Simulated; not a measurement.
# Sr2Ga8, PBE: a self-consistent calculation at fixed positions

Program: an electronic-structure code (development build), plane waves with its own PAW datasets. The cell is a crystal's, with a point defect. It was generated, and needn't be a real material.

## Input

Lengths are in Å, energies in eV and positions fractional. Keys for the starting density, mixing and convergence are left out.

```yaml
crystal:
  lattice:
    - [-2.081501, 6.858371, 5.528282]
    - [4.446961, 0.078859, 0.01957]
    - [2.239218, 2.186868, -5.340157]
  atoms:
    - { symbol: Sr, position: [0.00103, 0.001873, 0.987412] }
    - { symbol: Ga, position: [0.501896, 0.037714, 0.502411] }
    - { symbol: Ga, position: [0.214583, 0.43944, 0.436065] }
    - { symbol: Ga, position: [0.698101, 0.398223, 0.934155] }
    - { symbol: Ga, position: [0.29722, 0.619902, 0.080453] }
    - { symbol: Ga, position: [0.809039, 0.623227, 0.59499] }
    - { symbol: Sr, position: [0.375682, 0.225563, 0.87855] }
    - { symbol: Ga, position: [0.857834, 0.229164, 0.339929] }
    - { symbol: Ga, position: [0.133494, 0.776824, 0.611534] }
    - { symbol: Ga, position: [0.641219, 0.799067, 0.134359] }
kpoints:
  mp_grid: { grid: [2, 5, 3], shift: [0.5, 0.0, 0.0] }
magnetization:
  spin_polarized: false
scf:
  occupations: { method: fermi_dirac }
  lower_state_search: "off"
hamiltonian:
  pseudopotentials: { kind: paw }
  xc: pbe
basis:
  ecutwfc: 420
```

## Result

- Free energy: -37351.9346 eV per cell, -3735.1935 eV per atom (its zero depends on the PAW datasets)
- Energy extrapolated to zero smearing: -37351.8552 eV per cell
- Valence electrons: 124
- k-points at the start of the run: 15
- Spin: not polarised

Electrons near each atom are the smooth valence density's integral over a sphere (radii in Å: Sr 1.40, Ga 1.40). The spheres may overlap, only waves up to 11 Å⁻¹ are summed, and the values aren't ionic charges.

| Atom | Electrons |
|---|---|
| Sr 1 | 8.04 |
| Ga 2 | 11.58 |
| Ga 3 | 12.17 |
| Ga 4 | 12.25 |
| Ga 5 | 12.19 |
| Ga 6 | 12.04 |
| Sr 7 | 8.41 |
| Ga 8 | 12.00 |
| Ga 9 | 12.02 |
| Ga 10 | 12.00 |

Long-wave Fourier components of the smooth valence density, as its integral over the cell times exp(-iG·r), in electrons:

| h k l | d, Å | Re | Im |
|---|---|---|---|
| 1 0 0 | 8.460 | -1.99 | 3.15 |
| 0 0 1 | 5.516 | -5.16 | -3.77 |
| 1 0 -1 | 5.393 | -14.8 | 2.91 |
| 2 0 0 | 4.230 | -23.2 | -2.33 |
| 0 1 0 | 4.121 | -9.74 | 5.58 |
| 1 0 1 | 4.106 | -8.27 | 7.83 |
| 1 -1 -1 | 4.098 | -20.1 | 1.11 |
| 2 0 -1 | 3.958 | -6.72 | -5.63 |
| 0 1 1 | 3.957 | -5.82 | -0.84 |
| 1 -1 0 | 3.863 | -10.4 | 0.98 |
| 1 1 0 | 3.564 | 1.26 | 5.47 |
| 2 -1 -1 | 3.468 | -0.53 | -7.59 |
| 1 1 1 | 3.225 | 18.8 | -9.74 |
| 2 -1 0 | 3.115 | 18.3 | 2.86 |

This state isn't known to be the ground state.
